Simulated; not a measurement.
# Co2P2S2, PBE +U with spin-orbit coupling: a self-consistent calculation at fixed positions

Program: an electronic-structure code (development build), plane waves with its own PAW datasets. The cell is a known structure type with other elements put in, at an estimated volume. It was generated, and needn't be a real material.

## Input

Lengths are in Å, energies in eV and positions fractional. Keys for the starting density, mixing and convergence are left out.

```yaml
crystal:
  lattice:
    - [0.0, 0.0, 4.562633]
    - [3.319859, 0.0, 0.0]
    - [1.659929, 5.735881, -2.281316]
  atoms:
    - { symbol: Co, position: [0.6232, 0.8768, 0.2464], spin: 3, spin_axis: [0.25968, 0.89733, -0.35689] }
    - { symbol: Co, position: [0.3768, 0.1232, 0.7536], spin: -3, spin_axis: [0.25968, 0.89733, -0.35689] }
    - { symbol: P, position: [0.235, 0.5, 0.0] }
    - { symbol: P, position: [0.765, 0.5, 0.0] }
    - { symbol: S, position: [0.212, 0.788, 0.424] }
    - { symbol: S, position: [0.788, 0.212, 0.576] }
kpoints:
  mp_grid: { grid: [4, 6, 3], shift: [0.5, 0.0, 0.0] }
magnetization:
  noncollinear: true
  spin_orbit: true
scf:
  occupations: { method: fermi_dirac, width: 0.1258 }
hamiltonian:
  pseudopotentials: { kind: paw_fr }
  xc: pbe
  hubbard:
    projectors: all-electron-ortho-atomic
    sites: [{ species: Co, l: d, u_eff: 4.84 }]
basis:
  ecutwfc: 420
```

## Result

- Free energy: -13562.0135 eV per cell, -2260.3356 eV per atom (its zero depends on the PAW datasets)
- Energy extrapolated to zero smearing: -13561.9271 eV per cell
- Valence electrons: 56
- k-points at the start of the run: 72
- Spin: spinor wavefunctions
- Total spin moment of the cell: about (0.0, 0.0, 0.0) μB

Electrons near each atom are the smooth valence density's integral over a sphere (radii in Å: Co 1.39, P 1.39, S 1.32). The spheres may overlap, only waves up to 11 Å⁻¹ are summed, and the values aren't ionic charges. The spin moments are the program's own, under a smooth weight round each atom that overlaps its neighbours', so an atom can show some of a neighbour's spin and they needn't add up to the total.

| Atom | Electrons | Spin moment (x, y, z), μB |
|---|---|---|
| Co 1 | 16.62 | 0.36, 1.66, -0.43 |
| Co 2 | 16.62 | -0.36, -1.66, 0.43 |
| P 3 | 4.72 | 0.00, 0.00, 0.00 |
| P 4 | 4.72 | 0.00, 0.00, 0.00 |
| S 5 | 5.22 | 0.02, 0.09, -0.02 |
| S 6 | 5.22 | -0.02, -0.09, 0.02 |

Eigenvalues of the Hubbard occupation matrices (spin and orbital together):

- Co 1 3d: 0.13 0.17 0.82 0.84 0.94 0.94 0.95 0.96 0.97 0.98
- Co 2 3d: 0.13 0.17 0.82 0.84 0.94 0.94 0.95 0.96 0.97 0.98

Long-wave Fourier components of the smooth valence density, as its integral over the cell times exp(-iG·r), in electrons:

| h k l | d, Å | Re | Im |
|---|---|---|---|
| 0 0 1 | 5.736 | -0.30 | 0.00 |
| 1 0 0 | 4.240 | -18.2 | 0.00 |
| 1 0 -1 | 4.240 | -18.2 | 0.00 |
| 0 1 0 | 3.189 | 15.9 | 0.00 |
| 0 1 1 | 3.189 | 15.9 | 0.00 |
| 1 0 1 | 2.931 | 14.0 | 0.00 |
| 1 0 -2 | 2.931 | 14.0 | 0.00 |
| 0 0 2 | 2.868 | -18.7 | 0.00 |
| 1 1 0 | 2.684 | -19.7 | 0.00 |
| 1 -1 -1 | 2.684 | -19.7 | 0.00 |
| 0 1 -1 | 2.507 | -19.8 | 0.00 |
| 0 1 2 | 2.507 | -19.8 | 0.00 |
| 1 -1 0 | 2.431 | -3.57 | 0.00 |
| 1 1 -1 | 2.431 | -3.57 | 0.00 |

This state isn't known to be the ground state.
